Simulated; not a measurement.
# NaK3Be2F8, PBE: a self-consistent calculation at fixed positions

Program: an electronic-structure code (development build), plane waves with its own PAW datasets. The cell is a known structure type with other elements put in, at an estimated volume. It was generated, and needn't be a real material.

## Input

Lengths are in Å, energies in eV and positions fractional. Keys for the starting density, mixing and convergence are left out.

```yaml
crystal:
  lattice:
    - [5.695775, 0.0, 0.0]
    - [-2.847887, 4.932688, 0.0]
    - [0.0, 0.0, 7.413828]
  atoms:
    - { symbol: Na, position: [0.0, 0.0, 0.0] }
    - { symbol: K, position: [0.0, 0.0, 0.5] }
    - { symbol: K, position: [0.3333, 0.6667, 0.145] }
    - { symbol: K, position: [0.6667, 0.3333, 0.855] }
    - { symbol: Be, position: [0.3333, 0.6667, 0.743] }
    - { symbol: Be, position: [0.6667, 0.3333, 0.257] }
    - { symbol: F, position: [0.3333, 0.6667, 0.542] }
    - { symbol: F, position: [0.6667, 0.3333, 0.458] }
    - { symbol: F, position: [0.188, 0.812, 0.827] }
    - { symbol: F, position: [0.188, 0.376, 0.827] }
    - { symbol: F, position: [0.624, 0.812, 0.827] }
    - { symbol: F, position: [0.812, 0.188, 0.173] }
    - { symbol: F, position: [0.376, 0.188, 0.173] }
    - { symbol: F, position: [0.812, 0.624, 0.173] }
kpoints:
  mp_grid: { grid: [4, 4, 3], shift: [0.0, 0.0, 0.0] }
magnetization:
  spin_polarized: false
scf:
  occupations: { method: fermi_dirac, width: 0.0606 }
  lower_state_search: "off"
hamiltonian:
  pseudopotentials: { kind: paw }
  xc: pbe
basis:
  ecutwfc: 420
```

## Result

- Free energy: -12772.5476 eV per cell, -912.3248 eV per atom (its zero depends on the PAW datasets)
- Energy extrapolated to zero smearing: -12772.5476 eV per cell
- Valence electrons: 96
- k-points at the start of the run: 17
- Spin: not polarised

Electrons near each atom are the smooth valence density's integral over a sphere (radii in Å: Na 1.40, K 1.40, Be 1.31, F 0.96). The spheres may overlap, only waves up to 11 Å⁻¹ are summed, and the values aren't ionic charges.

| Atom | Electrons |
|---|---|
| Na 1 | 8.50 |
| K 2 | 7.78 |
| K 3 | 7.83 |
| K 4 | 7.83 |
| Be 5 | 6.03 |
| Be 6 | 6.03 |
| F 7 | 6.76 |
| F 8 | 6.76 |
| F 9 | 6.77 |
| F 10 | 6.77 |
| F 11 | 6.77 |
| F 12 | 6.77 |
| F 13 | 6.77 |
| F 14 | 6.77 |

Long-wave Fourier components of the smooth valence density, as its integral over the cell times exp(-iG·r), in electrons:

| h k l | d, Å | Re | Im |
|---|---|---|---|
| 0 0 1 | 7.414 | 15.8 | 0.00 |
| 0 1 0 | 4.933 | 0.71 | 0.00 |
| 1 0 0 | 4.933 | 0.71 | 0.00 |
| 1 -1 0 | 4.933 | 0.70 | 0.00 |
| 0 1 1 | 4.107 | -4.78 | 0.00 |
| 0 1 -1 | 4.107 | 12.0 | 0.00 |
| 1 0 1 | 4.107 | 12.0 | 0.00 |
| 1 0 -1 | 4.107 | -4.78 | 0.00 |
| 1 -1 1 | 4.107 | -4.78 | 0.00 |
| 1 -1 -1 | 4.107 | 12.0 | 0.00 |
| 0 0 2 | 3.707 | -1.34 | 0.00 |
| 0 1 2 | 2.963 | 11.1 | 0.00 |
| 0 1 -2 | 2.963 | 5.34 | 0.00 |
| 1 0 2 | 2.963 | 5.34 | 0.00 |

This state isn't known to be the ground state.
